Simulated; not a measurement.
# YNaS2Pb2I2F2, r2SCAN: a self-consistent calculation at fixed positions

Program: an electronic-structure code (development build), plane waves with its own PAW datasets. The cell is a stack of two films. It was generated, and needn't be a real material.

## Input

Lengths are in Å, energies in eV and positions fractional. Keys for the starting density, mixing and convergence are left out.

```yaml
crystal:
  lattice:
    - [4.116277, -0.024792, 0.009085]
    - [-0.050953, 8.248121, 0.018407]
    - [0.017149, 0.016905, 7.821387]
  atoms:
    - { symbol: "Y", position: [0.101381, 0.027415, 0.17533] }
    - { symbol: Na, position: [0.107576, 0.534565, 0.177832] }
    - { symbol: S, position: [0.627094, 0.265441, 0.153624] }
    - { symbol: S, position: [0.590654, 0.781191, 0.193826] }
    - { symbol: Pb, position: [0.07294, 0.028232, 0.536606] }
    - { symbol: Pb, position: [0.604071, 0.353553, 0.827861] }
    - { symbol: I, position: [0.109196, 0.547158, 0.529997] }
    - { symbol: I, position: [0.603387, 0.846835, 0.841381] }
    - { symbol: F, position: [0.615457, 0.176692, 0.527329] }
    - { symbol: F, position: [0.105811, 0.184832, 0.841071] }
kpoints:
  mp_grid: { grid: [5, 3, 3], shift: [0.0, 0.0, 0.5] }
magnetization:
  spin_polarized: false
scf:
  occupations: { method: gaussian, width: 0.2198 }
  lower_state_search: "off"
hamiltonian:
  pseudopotentials: { kind: paw }
  xc: r2scan
basis:
  ecutwfc: 500
```

## Result

- Free energy: -47684.3666 eV per cell, -4768.4367 eV per atom (its zero depends on the PAW datasets)
- Energy extrapolated to zero smearing: -47684.3527 eV per cell
- Valence electrons: 108
- k-points at the start of the run: 23
- Spin: not polarised

Electrons near each atom are the smooth valence density's integral over a sphere (radii in Å: Y 1.40, Na 1.40, S 1.32, Pb 1.40, I 1.40, F 0.96). The spheres may overlap, only waves up to 11 Å⁻¹ are summed, and the values aren't ionic charges.

| Atom | Electrons |
|---|---|
| Y 1 | 8.70 |
| Na 2 | 8.27 |
| S 3 | 5.35 |
| S 4 | 5.27 |
| Pb 5 | 11.85 |
| Pb 6 | 11.80 |
| I 7 | 15.13 |
| I 8 | 15.05 |
| F 9 | 6.69 |
| F 10 | 6.68 |

Long-wave Fourier components of the smooth valence density, as its integral over the cell times exp(-iG·r), in electrons:

| h k l | d, Å | Re | Im |
|---|---|---|---|
| 0 1 0 | 8.248 | 6.07 | -6.93 |
| 0 0 1 | 7.821 | -3.46 | 11.2 |
| 0 1 1 | 5.688 | 7.66 | 4.15 |
| 0 1 -1 | 5.663 | -1.17 | -1.24 |
| 0 2 0 | 4.124 | 10.2 | -1.86 |
| 1 0 0 | 4.116 | 6.04 | -2.13 |
| 0 0 2 | 3.911 | -0.01 | -3.37 |
| 1 -1 0 | 3.701 | -4.06 | 6.39 |
| 1 1 0 | 3.665 | -1.78 | 3.98 |
| 0 2 1 | 3.655 | -30.5 | 9.35 |
| 1 0 1 | 3.649 | -25.2 | -1.87 |
| 0 2 -1 | 3.641 | -4.24 | 31.2 |
| 1 0 -1 | 3.636 | -6.28 | 22.0 |
| 0 1 2 | 3.540 | -0.45 | 0.95 |

This state isn't known to be the ground state.
